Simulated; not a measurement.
# Ti2Cd2, PBE with spin-orbit coupling: a self-consistent calculation at fixed positions

Program: an electronic-structure code (development build), plane waves with its own PAW datasets. The cell is a known structure type with other elements put in, at an estimated volume. It was generated, and needn't be a real material.

## Input

Lengths are in Å, energies in eV and positions fractional. Keys for the starting density, mixing and convergence are left out.

```yaml
crystal:
  lattice:
    - [3.42479038, 0.0, 0.0]
    - [-3.42478938, 5.9319159, 0.0]
    - [0.0, 0.0, 3.3496512]
  atoms:
    - { symbol: Ti, position: [0.0, 0.0, 0.0], spin: 1, spin_axis: [0.0, 0.0, 1.0] }
    - { symbol: Ti, position: [0.0, 0.5, 0.0], spin: -1, spin_axis: [0.0, 0.0, 1.0] }
    - { symbol: Cd, position: [0.6667, 0.16665, 0.5] }
    - { symbol: Cd, position: [0.6667, 0.66665, 0.5] }
kpoints:
  mp_grid: { grid: [6, 3, 5], shift: [0.0, 0.5, 0.5] }
magnetization:
  noncollinear: true
  spin_orbit: true
scf:
  occupations: { method: fermi_dirac, width: 0.0768 }
hamiltonian:
  pseudopotentials: { kind: paw_fr }
  xc: pbe
basis:
  ecutwfc: 420
```

## Result

- Free energy: -21509.7610 eV per cell, -5377.4403 eV per atom (its zero depends on the PAW datasets)
- Energy extrapolated to zero smearing: -21509.7148 eV per cell
- Valence electrons: 64
- k-points at the start of the run: 30
- Spin: spinor wavefunctions, with every site's spin moment under 0.01 μB

Electrons near each atom are the smooth valence density's integral over a sphere (radii in Å: Ti 1.40, Cd 1.40). The spheres may overlap, only waves up to 11 Å⁻¹ are summed, and the values aren't ionic charges.

| Atom | Electrons |
|---|---|
| Ti 1 | 11.09 |
| Ti 2 | 11.09 |
| Cd 3 | 19.25 |
| Cd 4 | 19.25 |

Long-wave Fourier components of the smooth valence density, as its integral over the cell times exp(-iG·r), in electrons:

| h k l | d, Å | Re | Im |
|---|---|---|---|
| 0 0 1 | 3.350 | -13.0 | 0.00 |
| 0 2 0 | 2.966 | 1.15 | -23.1 |
| 1 0 0 | 2.966 | 1.15 | 23.1 |
| 1 -2 0 | 2.966 | 1.13 | -23.1 |
| 0 2 1 | 2.221 | 21.2 | 17.8 |
| 0 2 -1 | 2.221 | 21.2 | 17.8 |
| 1 0 1 | 2.221 | 21.2 | -17.8 |
| 1 0 -1 | 2.221 | 21.2 | -17.8 |
| 1 -2 1 | 2.221 | 21.2 | 17.8 |
| 1 -2 -1 | 2.221 | 21.2 | 17.8 |
| 1 2 0 | 1.712 | 22.7 | 0.00 |
| 1 -4 0 | 1.712 | 22.7 | -0.01 |
| 2 -2 0 | 1.712 | 22.7 | -0.01 |
| 0 0 2 | 1.675 | 21.8 | 0.00 |

This state isn't known to be the ground state.
